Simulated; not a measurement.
# Ir3Pr3Sn3, PBE: a self-consistent calculation at fixed positions

Program: an electronic-structure code (development build), plane waves with its own PAW datasets. The cell is a known structure type with other elements put in, then strained and with its atoms displaced. It was generated, and needn't be a real material.

## Input

Lengths are in Å, energies in eV and positions fractional. Keys for the starting density, mixing and convergence are left out.

```yaml
crystal:
  lattice:
    - [7.84266, -0.010896, -0.155986]
    - [-3.930767, 7.218889, 0.136691]
    - [-0.078014, 0.033898, 3.979049]
  atoms:
    - { symbol: Ir, position: [0.99825, 0.997015, 0.504912] }
    - { symbol: Pr, position: [0.607324, 0.006041, 0.513366] }
    - { symbol: Pr, position: [0.394373, 0.396947, 0.509124] }
    - { symbol: Pr, position: [0.000513, 0.596958, 0.486534] }
    - { symbol: Sn, position: [0.262364, 0.005089, 0.016042] }
    - { symbol: Sn, position: [0.735768, 0.732364, 0.995599] }
    - { symbol: Sn, position: [0.997307, 0.263227, 0.000226] }
    - { symbol: Ir, position: [0.326221, 0.665854, 0.989309] }
    - { symbol: Ir, position: [0.673239, 0.338019, 0.00567] }
kpoints:
  mp_grid: { grid: [3, 3, 5], shift: [0.0, 0.0, 0.0] }
magnetization:
  spin_polarized: false
scf:
  occupations: { method: fermi_dirac }
  lower_state_search: "off"
hamiltonian:
  pseudopotentials: { kind: paw }
  xc: pbe
basis:
  ecutwfc: 420
```

## Result

- Free energy: -74686.8146 eV per cell, -8298.5350 eV per atom (its zero depends on the PAW datasets)
- Energy extrapolated to zero smearing: -74686.1747 eV per cell
- Valence electrons: 132
- k-points at the start of the run: 23
- Spin: not polarised

Electrons near each atom are the smooth valence density's integral over a sphere (radii in Å: Ir 1.40, Pr 1.40, Sn 1.40). The spheres may overlap, only waves up to 11 Å⁻¹ are summed, and the values aren't ionic charges.

| Atom | Electrons |
|---|---|
| Ir 1 | 15.80 |
| Pr 2 | 10.37 |
| Pr 3 | 10.37 |
| Pr 4 | 10.39 |
| Sn 5 | 12.23 |
| Sn 6 | 12.22 |
| Sn 7 | 12.24 |
| Ir 8 | 15.76 |
| Ir 9 | 15.78 |

Long-wave Fourier components of the smooth valence density, as its integral over the cell times exp(-iG·r), in electrons:

| h k l | d, Å | Re | Im |
|---|---|---|---|
| 0 1 0 | 7.213 | 2.83 | -0.70 |
| 1 -1 0 | 6.894 | 3.13 | -0.21 |
| 1 0 0 | 6.881 | 5.33 | 0.39 |
| 1 -2 0 | 4.103 | 16.4 | -5.11 |
| 1 1 0 | 4.095 | 15.8 | -4.68 |
| 0 0 1 | 3.976 | 19.3 | 0.48 |
| 2 -1 0 | 3.919 | 15.1 | 4.86 |
| 0 2 0 | 3.606 | 2.97 | -0.79 |
| 1 -1 -1 | 3.510 | -8.73 | -1.42 |
| 0 1 1 | 3.507 | -12.4 | 0.02 |
| 1 0 -1 | 3.483 | -10.2 | 1.12 |
| 0 1 -1 | 3.458 | -10.9 | 0.12 |
| 2 -2 0 | 3.447 | 3.10 | -1.71 |
| 2 0 0 | 3.440 | -0.79 | 0.23 |

This state isn't known to be the ground state.
